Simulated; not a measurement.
# Sn2Hf2O8, PBE: a self-consistent calculation at fixed positions

Program: an electronic-structure code (development build), plane waves with its own PAW datasets. The cell is a known structure type with other elements put in, then strained and with its atoms displaced. It was generated, and needn't be a real material.

## Input

Lengths are in Å, energies in eV and positions fractional. Keys for the starting density, mixing and convergence are left out.

```yaml
crystal:
  lattice:
    - [0.006358, 4.9494, -0.021647]
    - [4.980364, 0.006358, 0.002207]
    - [2.490978, 2.501247, -5.367118]
  atoms:
    - { symbol: Sn, position: [0.006686, 0.986796, 0.004594] }
    - { symbol: Sn, position: [0.776176, 0.226803, 0.500119] }
    - { symbol: Hf, position: [0.50461, 0.538916, 0.993852] }
    - { symbol: Hf, position: [0.29892, 0.777655, 0.459583] }
    - { symbol: O, position: [0.221776, 0.407613, 0.808864] }
    - { symbol: O, position: [0.071785, 0.090114, 0.369282] }
    - { symbol: O, position: [0.878396, 0.803603, 0.857176] }
    - { symbol: O, position: [0.56105, 0.481152, 0.356441] }
    - { symbol: O, position: [0.512532, 0.893886, 0.650827] }
    - { symbol: O, position: [0.607523, 0.041004, 0.177638] }
    - { symbol: O, position: [0.817226, 0.474026, 0.67521] }
    - { symbol: O, position: [0.181506, 0.699163, 0.172821] }
kpoints:
  mp_grid: { grid: [4, 4, 4], shift: [0.0, 0.0, 0.0] }
magnetization:
  spin_polarized: false
scf:
  occupations: { method: fermi_dirac }
  lower_state_search: "off"
hamiltonian:
  pseudopotentials: { kind: paw }
  xc: pbe
basis:
  ecutwfc: 420
```

## Result

- Free energy: -48033.6928 eV per cell, -4002.8077 eV per atom (its zero depends on the PAW datasets)
- Energy extrapolated to zero smearing: -48033.6928 eV per cell
- Valence electrons: 128
- k-points at the start of the run: 36
- Spin: not polarised

Electrons near each atom are the smooth valence density's integral over a sphere (radii in Å: Sn 1.40, Hf 1.40, O 0.95). The spheres may overlap, only waves up to 11 Å⁻¹ are summed, and the values aren't ionic charges.

| Atom | Electrons |
|---|---|
| Sn 1 | 13.29 |
| Sn 2 | 14.12 |
| Hf 3 | 24.34 |
| Hf 4 | 24.76 |
| O 5 | 5.72 |
| O 6 | 6.06 |
| O 7 | 5.93 |
| O 8 | 5.86 |
| O 9 | 5.93 |
| O 10 | 5.95 |
| O 11 | 5.74 |
| O 12 | 5.92 |

Long-wave Fourier components of the smooth valence density, as its integral over the cell times exp(-iG·r), in electrons:

| h k l | d, Å | Re | Im |
|---|---|---|---|
| 0 0 1 | 5.357 | -1.91 | -4.25 |
| 0 1 0 | 4.518 | -6.11 | 21.2 |
| 0 1 1 | 4.515 | -11.3 | -7.63 |
| 1 0 1 | 4.508 | -11.5 | 11.0 |
| 1 0 0 | 4.478 | -15.7 | -7.64 |
| 1 1 1 | 3.515 | -1.91 | -0.44 |
| 1 -1 0 | 3.506 | -0.10 | 9.37 |
| 1 1 2 | 2.946 | 51.3 | 0.11 |
| 1 -1 1 | 2.943 | 44.2 | 5.60 |
| 1 1 0 | 2.932 | 44.8 | -10.2 |
| 1 -1 -1 | 2.925 | 46.3 | -5.96 |
| 1 0 2 | 2.908 | -0.83 | -2.49 |
| 0 1 -1 | 2.904 | -13.8 | 7.22 |
| 0 1 2 | 2.901 | -5.44 | 6.76 |

This state isn't known to be the ground state.
